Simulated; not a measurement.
# DyN, r2SCAN +U with spin-orbit coupling: a self-consistent calculation at fixed positions

Program: an electronic-structure code (development build), plane waves with its own PAW datasets. The cell is a known structure type with other elements put in, at an estimated volume, with no exact symmetry. It was generated, and needn't be a real material.

## Input

Lengths are in Å, energies in eV and positions fractional. Keys for the starting density, mixing and convergence are left out.

```yaml
crystal:
  lattice:
    - [0.0, 2.36334235, 2.36334235]
    - [2.36334235, 0.0, 2.36334235]
    - [2.36334235, 2.36334235, 0.0]
  atoms:
    - { symbol: Dy, position: [0.97812561, 0.008467282, 0.009638247] }
    - { symbol: "N", position: [0.488936806, 0.52847128, 0.506178512] }
kpoints:
  mp_grid: { grid: [7, 7, 7], shift: [0.0, 0.0, 0.0] }
magnetization:
  noncollinear: true
  spin_orbit: true
scf:
  occupations: { method: fermi_dirac }
hamiltonian:
  pseudopotentials: { kind: paw_fr }
  xc: r2scan
  hubbard:
    projectors: all-electron-ortho-atomic
    sites: [{ species: Dy, l: f, u_eff: 6.98 }]
basis:
  ecutwfc: 500
```

## Result

- Free energy: -10979.2161 eV per cell, -5489.6081 eV per atom (its zero depends on the PAW datasets)
- Energy extrapolated to zero smearing: -10979.1599 eV per cell
- Valence electrons: 25
- k-points at the start of the run: 172
- Spin: spinor wavefunctions, with every site's spin moment under 0.01 μB

Electrons near each atom are the smooth valence density's integral over a sphere (radii in Å: Dy 1.40, N 1.02). The spheres may overlap, only waves up to 11 Å⁻¹ are summed, and the values aren't ionic charges.

| Atom | Electrons |
|---|---|
| Dy 1 | 18.14 |
| N 2 | 4.97 |

Eigenvalues of the Hubbard occupation matrices (spin and orbital together):

- Dy 1 4f: 0.01 0.01 0.01 0.01 0.55 0.55 1.00 1.00 1.00 1.00 1.00 1.00 1.00 1.00

Long-wave Fourier components of the smooth valence density, as its integral over the cell times exp(-iG·r), in electrons:

| h k l | d, Å | Re | Im |
|---|---|---|---|
| 0 0 1 | 2.729 | 8.44 | -0.58 |
| 0 1 0 | 2.729 | 8.49 | -0.04 |
| 1 0 0 | 2.729 | 8.35 | 1.38 |
| 1 1 1 | 2.729 | 8.49 | 0.76 |
| 0 1 1 | 2.363 | 12.9 | -1.78 |
| 1 0 1 | 2.363 | 13.1 | 0.87 |
| 1 1 0 | 2.363 | 13.0 | 0.54 |
| 0 1 -1 | 1.671 | 7.89 | -0.14 |
| 1 0 -1 | 1.671 | 7.77 | 1.43 |
| 1 1 2 | 1.671 | 7.88 | -0.50 |
| 1 2 1 | 1.671 | 7.84 | -0.64 |
| 1 -1 0 | 1.671 | 7.75 | 1.58 |
| 2 1 1 | 1.671 | 7.83 | 0.94 |
| 0 1 2 | 1.425 | 3.99 | -0.62 |

A later search on this cell and these settings reached a lower state, so the state above isn't the ground state. An open f shell has many self-consistent states, and a run often ends in a higher one.
